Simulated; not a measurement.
# Sn2Hf2Pd2, r2SCAN with spin-orbit coupling: a self-consistent calculation at fixed positions

Program: an electronic-structure code (development build), plane waves with its own PAW datasets. The cell is strained, with displaced atoms. It was generated, and needn't be a real material.

## Input

Lengths are in Å, energies in eV and positions fractional. Keys for the starting density, mixing and convergence are left out.

```yaml
crystal:
  lattice:
    - [-3.206485, 6.377465, 3.196449]
    - [3.147252, -0.014484, 3.166184]
    - [3.153287, 3.172393, -0.020519]
  atoms:
    - { symbol: Sn, position: [0.248865, 0.723502, 0.546566] }
    - { symbol: Sn, position: [0.754137, 0.256841, 0.531209] }
    - { symbol: Hf, position: [0.022782, 0.996528, 0.970254] }
    - { symbol: Hf, position: [0.483401, 0.489806, 0.013219] }
    - { symbol: Pd, position: [0.124532, 0.397227, 0.269936] }
    - { symbol: Pd, position: [0.630093, 0.894088, 0.250736] }
kpoints:
  mp_grid: { grid: [3, 5, 5], shift: [0.0, 0.0, 0.5] }
magnetization:
  noncollinear: true
  spin_orbit: true
scf:
  occupations: { method: fermi_dirac }
hamiltonian:
  pseudopotentials: { kind: paw_fr }
  xc: r2scan
basis:
  ecutwfc: 500
```

## Result

- Free energy: -57432.7608 eV per cell, -9572.1268 eV per atom (its zero depends on the PAW datasets)
- Energy extrapolated to zero smearing: -57432.7539 eV per cell
- Valence electrons: 116
- k-points at the start of the run: 38
- Spin: spinor wavefunctions, with every site's spin moment under 0.01 μB

Electrons near each atom are the smooth valence density's integral over a sphere (radii in Å: Sn 1.40, Hf 1.40, Pd 1.40). The spheres may overlap, only waves up to 11 Å⁻¹ are summed, and the values aren't ionic charges.

| Atom | Electrons |
|---|---|
| Sn 1 | 12.52 |
| Sn 2 | 12.39 |
| Hf 3 | 23.92 |
| Hf 4 | 23.85 |
| Pd 5 | 17.76 |
| Pd 6 | 17.54 |

Long-wave Fourier components of the smooth valence density, as the integral over the cell of the density times exp(-iG·r), in electrons:

| h k l | d, Å | Re | Im |
|---|---|---|---|
| 1 0 0 | 7.380 | 0.71 | -5.46 |
| 1 0 1 | 3.836 | -0.16 | 1.22 |
| 0 1 0 | 3.830 | -2.16 | -0.72 |
| 0 1 1 | 3.801 | 2.25 | 5.34 |
| 2 0 0 | 3.690 | 17.8 | -27.9 |
| 0 0 1 | 3.676 | 18.2 | -20.0 |
| 1 -1 0 | 3.667 | 16.5 | 25.5 |
| 1 1 1 | 3.644 | 25.6 | 32.6 |
| 2 0 1 | 3.184 | 28.0 | -1.70 |
| 1 1 0 | 3.184 | 28.5 | 5.25 |
| 1 -1 -1 | 3.165 | 27.6 | -5.40 |
| 1 0 -1 | 2.926 | -2.94 | -7.75 |
| 2 -1 0 | 2.919 | -0.23 | -7.06 |
| 2 1 1 | 2.910 | -0.62 | -4.92 |

This state isn't known to be the ground state.
